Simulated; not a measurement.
# Lu2P2O8, a composed functional: a self-consistent calculation at fixed positions

Program: an electronic-structure code (development build), plane waves with its own PAW datasets. The cell matches entry 9013511 of the Crystallography Open Database, at 1.016 times its volume per atom.

## Input

Lengths are in Å, energies in eV and positions fractional. Keys for the starting density, mixing and convergence are left out.

```yaml
crystal:
  lattice:
    - [-3.42111802, 3.42111802, 3.00259035]
    - [3.42111802, -3.42111802, 3.00259035]
    - [3.42111802, 3.42111802, -3.00259035]
  atoms:
    - { symbol: Lu, position: [0.875, 0.125, 0.75] }
    - { symbol: Lu, position: [0.125, 0.875, 0.25] }
    - { symbol: P, position: [0.625, 0.375, 0.25] }
    - { symbol: P, position: [0.375, 0.625, 0.75] }
    - { symbol: O, position: [0.6449, 0.2174, 0.4275] }
    - { symbol: O, position: [0.2174, 0.2899, 0.5725] }
    - { symbol: O, position: [0.2899, 0.2174, 0.0725] }
    - { symbol: O, position: [0.2174, 0.6449, 0.9275] }
    - { symbol: O, position: [0.3551, 0.7826, 0.5725] }
    - { symbol: O, position: [0.7826, 0.3551, 0.0725] }
    - { symbol: O, position: [0.7101, 0.7826, 0.9275] }
    - { symbol: O, position: [0.7826, 0.7101, 0.4275] }
kpoints:
  mp_grid: { grid: [4, 4, 4], shift: [0.5, 0.5, 0.5] }
magnetization:
  spin_polarized: false
scf:
  occupations: { method: fermi_dirac }
  lower_state_search: "off"
hamiltonian:
  pseudopotentials: { kind: paw }
  xc: { exchange: { pbe: 0.74, rpw86: 0.26 }, correlation: lyp }
basis:
  ecutwfc: 420
```

## Result

- Free energy: -35572.5595 eV per cell, -2964.3800 eV per atom (its zero depends on the PAW datasets)
- Energy extrapolated to zero smearing: -35572.5595 eV per cell
- Valence electrons: 108
- k-points at the start of the run: 11
- Spin: not polarised

Electrons near each atom are the smooth valence density's integral over a sphere (radii in Å: Lu 1.40, P 1.39, O 0.95). The spheres may overlap, only waves up to 11 Å⁻¹ are summed, and the values aren't ionic charges.

| Atom | Electrons |
|---|---|
| Lu 1 | 22.90 |
| Lu 2 | 22.90 |
| P 3 | 9.77 |
| P 4 | 9.77 |
| O 5 | 5.95 |
| O 6 | 5.95 |
| O 7 | 5.95 |
| O 8 | 5.95 |
| O 9 | 5.95 |
| O 10 | 5.95 |
| O 11 | 5.95 |
| O 12 | 5.95 |

Long-wave Fourier components of the smooth valence density, as its integral over the cell times exp(-iG·r), in electrons:

| h k l | d, Å | Re | Im |
|---|---|---|---|
| 0 1 0 | 4.513 | 20.1 | 0.00 |
| 0 1 -1 | 4.513 | -20.1 | 0.00 |
| 1 0 0 | 4.513 | 20.1 | 0.00 |
| 1 0 -1 | 4.513 | 20.1 | 0.00 |
| 1 -1 1 | 3.421 | -48.1 | 0.00 |
| 1 -1 -1 | 3.421 | 48.1 | 0.00 |
| 0 1 1 | 2.726 | 11.8 | 0.00 |
| 0 1 -2 | 2.726 | -11.8 | 0.00 |
| 1 0 1 | 2.726 | -11.8 | 0.00 |
| 1 0 -2 | 2.726 | -11.8 | 0.00 |
| 1 -2 0 | 2.726 | -11.8 | 0.00 |
| 1 -2 1 | 2.726 | -11.8 | 0.00 |
| 2 -1 0 | 2.726 | -11.8 | 0.00 |
| 2 -1 -1 | 2.726 | 11.8 | 0.00 |

This state isn't known to be the ground state.
